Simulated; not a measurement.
# TmK3O8V2, r2SCAN: a self-consistent calculation at fixed positions

Program: an electronic-structure code (development build), plane waves with its own PAW datasets. The cell is strained, with displaced atoms. It was generated, and needn't be a real material.

## Input

Lengths are in Å, energies in eV and positions fractional. Keys for the starting density, mixing and convergence are left out.

```yaml
crystal:
  lattice:
    - [5.73799372, 0.03844843, -0.08356888]
    - [-2.83569954, 5.02485879, 0.0618979]
    - [-0.10807067, 0.03003444, 7.53342987]
  atoms:
    - { symbol: Tm, position: [0.01185995, 0.0030575, 0.49710434] }
    - { symbol: K, position: [0.65754848, 0.3198405, 0.69466351] }
    - { symbol: K, position: [0.33395205, 0.65857507, 0.29135768] }
    - { symbol: O, position: [0.65734546, 0.33854676, 0.05448181] }
    - { symbol: O, position: [0.32875733, 0.66984733, 0.96565988] }
    - { symbol: O, position: [0.16565368, 0.82433957, 0.66952099] }
    - { symbol: O, position: [0.16164613, 0.3255765, 0.67271947] }
    - { symbol: O, position: [0.66685033, 0.82449442, 0.66198479] }
    - { symbol: O, position: [0.8291387, 0.1828587, 0.31624662] }
    - { symbol: O, position: [0.34672163, 0.17892023, 0.32355193] }
    - { symbol: O, position: [0.82520667, 0.67705178, 0.32002195] }
    - { symbol: V, position: [0.65717623, 0.32503361, 0.24443299] }
    - { symbol: V, position: [0.33588604, 0.65923001, 0.75076832] }
    - { symbol: K, position: [0.99553751, 0.00613241, 0.99190023] }
kpoints:
  mp_grid: { grid: [4, 4, 3], shift: [0.0, 0.5, 0.0] }
magnetization:
  spin_polarized: false
scf:
  occupations: { method: fermi_dirac }
  lower_state_search: standard
hamiltonian:
  pseudopotentials: { kind: paw }
  xc: r2scan
basis:
  ecutwfc: 500
```

## Result

- Free energy: -27946.7380 eV per cell, -1996.1956 eV per atom (its zero depends on the PAW datasets)
- Energy extrapolated to zero smearing: -27946.5528 eV per cell
- Valence electrons: 124
- k-points at the start of the run: 24
- Spin: not polarised

Electrons near each atom are the smooth valence density's integral over a sphere (radii in Å: Tm 1.40, K 1.40, O 0.95, V 1.40). The spheres may overlap, only waves up to 11 Å⁻¹ are summed, and the values aren't ionic charges.

| Atom | Electrons |
|---|---|
| Tm 1 | 21.26 |
| K 2 | 7.86 |
| K 3 | 7.90 |
| O 4 | 6.12 |
| O 5 | 5.76 |
| O 6 | 5.78 |
| O 7 | 5.76 |
| O 8 | 5.73 |
| O 9 | 5.85 |
| O 10 | 5.84 |
| O 11 | 5.72 |
| V 12 | 16.23 |
| V 13 | 14.52 |
| K 14 | 7.81 |

Long-wave Fourier components of the smooth valence density, as its integral over the cell times exp(-iG·r), in electrons:

| h k l | d, Å | Re | Im |
|---|---|---|---|
| 0 0 1 | 7.531 | -22.5 | -1.60 |
| 0 1 0 | 5.044 | 8.19 | -1.53 |
| 1 0 0 | 5.015 | 7.05 | -1.33 |
| 1 -1 0 | 4.957 | 9.91 | -0.57 |
| 1 0 -1 | 4.216 | -34.6 | -0.48 |
| 0 1 1 | 4.207 | -34.8 | 0.67 |
| 1 -1 -1 | 4.197 | -0.30 | 0.96 |
| 0 1 -1 | 4.175 | -0.27 | -0.24 |
| 1 0 1 | 4.134 | 0.34 | 2.28 |
| 1 -1 1 | 4.087 | -34.8 | 1.61 |
| 0 0 2 | 3.765 | -14.2 | -2.52 |
| 1 0 -2 | 3.042 | 23.7 | -3.32 |
| 1 -1 -2 | 3.042 | 29.5 | -2.51 |
| 0 1 2 | 3.029 | 24.3 | 2.81 |

This state isn't known to be the ground state.
